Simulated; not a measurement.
# YRbS2, r2SCAN: a self-consistent calculation at fixed positions

Program: an electronic-structure code (development build), plane waves with its own PAW datasets. The cell matches entry 2105804 of the Crystallography Open Database, at 0.981 times its volume per atom.

## Input

Lengths are in Å, energies in eV and positions fractional. Keys for the starting density, mixing and convergence are left out.

```yaml
crystal:
  lattice:
    - [4.018762, 0.0, 0.0]
    - [-2.009381, 3.480357, 0.0]
    - [-2.009381, 1.160119, 7.560666]
  atoms:
    - { symbol: "Y", position: [0.5, 0.5, 0.5] }
    - { symbol: Rb, position: [0.0, 0.0, 0.0] }
    - { symbol: S, position: [0.2309, 0.7691, 0.6927] }
    - { symbol: S, position: [0.7691, 0.2309, 0.3073] }
kpoints:
  mp_grid: { grid: [5, 5, 3], shift: [0.5, 0.5, 0.5] }
magnetization:
  spin_polarized: false
scf:
  occupations: { method: fermi_dirac, width: 0.0115 }
  lower_state_search: "off"
hamiltonian:
  pseudopotentials: { kind: paw }
  xc: r2scan
basis:
  ecutwfc: 500
```

## Result

- Free energy: -8957.9927 eV per cell, -2239.4982 eV per atom (its zero depends on the PAW datasets)
- Energy extrapolated to zero smearing: -8957.9927 eV per cell
- Valence electrons: 32
- k-points at the start of the run: 24
- Spin: not polarised

Electrons near each atom are the smooth valence density's integral over a sphere (radii in Å: Y 1.40, Rb 1.40, S 1.32). The spheres may overlap, only waves up to 11 Å⁻¹ are summed, and the values aren't ionic charges.

| Atom | Electrons |
|---|---|
| Y 1 | 8.81 |
| Rb 2 | 7.49 |
| S 3 | 5.44 |
| S 4 | 5.44 |

Long-wave Fourier components of the smooth valence density, as its integral over the cell times exp(-iG·r), in electrons:

| h k l | d, Å | Re | Im |
|---|---|---|---|
| 0 0 1 | 7.561 | -5.55 | 0.00 |
| 0 0 2 | 3.780 | 6.18 | 0.00 |
| 0 1 0 | 3.440 | -0.25 | 0.00 |
| 1 0 0 | 3.440 | -0.25 | 0.00 |
| 1 -1 -1 | 3.440 | -0.25 | 0.00 |
| 0 1 1 | 3.327 | 4.32 | 0.00 |
| 1 0 -1 | 3.327 | 4.32 | 0.00 |
| 1 -1 0 | 3.327 | 4.32 | 0.00 |
| 0 1 -1 | 2.966 | 14.0 | 0.00 |
| 1 0 1 | 2.966 | 14.0 | 0.00 |
| 1 -1 -2 | 2.966 | 14.0 | 0.00 |
| 0 1 2 | 2.761 | 1.59 | 0.00 |
| 1 0 -2 | 2.761 | 1.59 | 0.00 |
| 1 -1 1 | 2.761 | 1.58 | 0.00 |

This state isn't known to be the ground state.
